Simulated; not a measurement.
# Ru2Sn8Mg2, a composed functional: a self-consistent calculation at fixed positions

Program: an electronic-structure code (development build), plane waves with its own PAW datasets. The cell is strained, with displaced atoms. It was generated, and needn't be a real material.

## Input

Lengths are in Å, energies in eV and positions fractional. Keys for the starting density, mixing and convergence are left out.

```yaml
crystal:
  lattice:
    - [0.015194, 6.683292, -0.084842]
    - [6.816125, 0.015194, 0.024772]
    - [3.395134, 3.419542, -5.758303]
  atoms:
    - { symbol: Ru, position: [0.250151, 0.254952, 0.499275] }
    - { symbol: Ru, position: [0.750423, 0.752656, 0.502924] }
    - { symbol: Sn, position: [0.694367, 0.515839, 0.278677] }
    - { symbol: Sn, position: [0.508222, 0.014692, 0.282698] }
    - { symbol: Sn, position: [0.012062, 0.208263, 0.277035] }
    - { symbol: Sn, position: [0.206591, 0.708867, 0.26906] }
    - { symbol: Sn, position: [0.795627, 0.287867, 0.726821] }
    - { symbol: Sn, position: [0.983169, 0.797606, 0.716299] }
    - { symbol: Sn, position: [0.479024, 0.97768, 0.723235] }
    - { symbol: Sn, position: [0.301622, 0.483461, 0.717075] }
    - { symbol: Mg, position: [0.007183, 0.994908, 0.002087] }
    - { symbol: Mg, position: [0.507929, 0.50051, 0.994245] }
kpoints:
  mp_grid: { grid: [3, 3, 3], shift: [0.5, 0.5, 0.0] }
magnetization:
  spin_polarized: false
scf:
  occupations: { method: fermi_dirac }
  lower_state_search: "off"
hamiltonian:
  pseudopotentials: { kind: paw }
  xc: { exchange: r2scan, correlation: pbesol }
basis:
  ecutwfc: 500
```

## Result

- Free energy: -64037.1514 eV per cell, -5336.4293 eV per atom (its zero depends on the PAW datasets)
- Energy extrapolated to zero smearing: -64037.1183 eV per cell
- Valence electrons: 164
- k-points at the start of the run: 14
- Spin: not polarised

Electrons near each atom are the smooth valence density's integral over a sphere (radii in Å: Ru 1.40, Sn 1.40, Mg 1.40). The spheres may overlap, only waves up to 11 Å⁻¹ are summed, and the values aren't ionic charges.

| Atom | Electrons |
|---|---|
| Ru 1 | 15.16 |
| Ru 2 | 15.15 |
| Sn 3 | 12.28 |
| Sn 4 | 12.27 |
| Sn 5 | 12.27 |
| Sn 6 | 12.28 |
| Sn 7 | 12.26 |
| Sn 8 | 12.28 |
| Sn 9 | 12.29 |
| Sn 10 | 12.28 |
| Mg 11 | 8.99 |
| Mg 12 | 9.01 |

Long-wave Fourier components of the smooth valence density, as its integral over the cell times exp(-iG·r), in electrons:

| h k l | d, Å | Re | Im |
|---|---|---|---|
| 0 1 0 | 5.876 | 0.48 | 0.65 |
| 0 1 1 | 5.839 | -0.36 | 0.43 |
| 1 0 1 | 5.835 | -0.42 | -0.03 |
| 0 0 1 | 5.727 | -26.6 | 0.29 |
| 1 0 0 | 5.710 | -1.23 | -0.68 |
| 1 1 1 | 4.782 | 15.9 | -1.70 |
| 1 -1 0 | 4.760 | 16.2 | -0.08 |
| 1 -1 1 | 3.703 | -4.91 | -0.71 |
| 1 1 2 | 3.694 | -3.46 | 0.92 |
| 1 1 0 | 3.648 | -1.55 | -0.99 |
| 1 -1 -1 | 3.620 | -3.65 | -2.02 |
| 0 2 1 | 3.408 | 9.41 | -1.04 |
| 1 0 2 | 3.351 | -0.57 | -1.61 |
| 0 1 -1 | 3.341 | 0.09 | -0.03 |

This state isn't known to be the ground state.
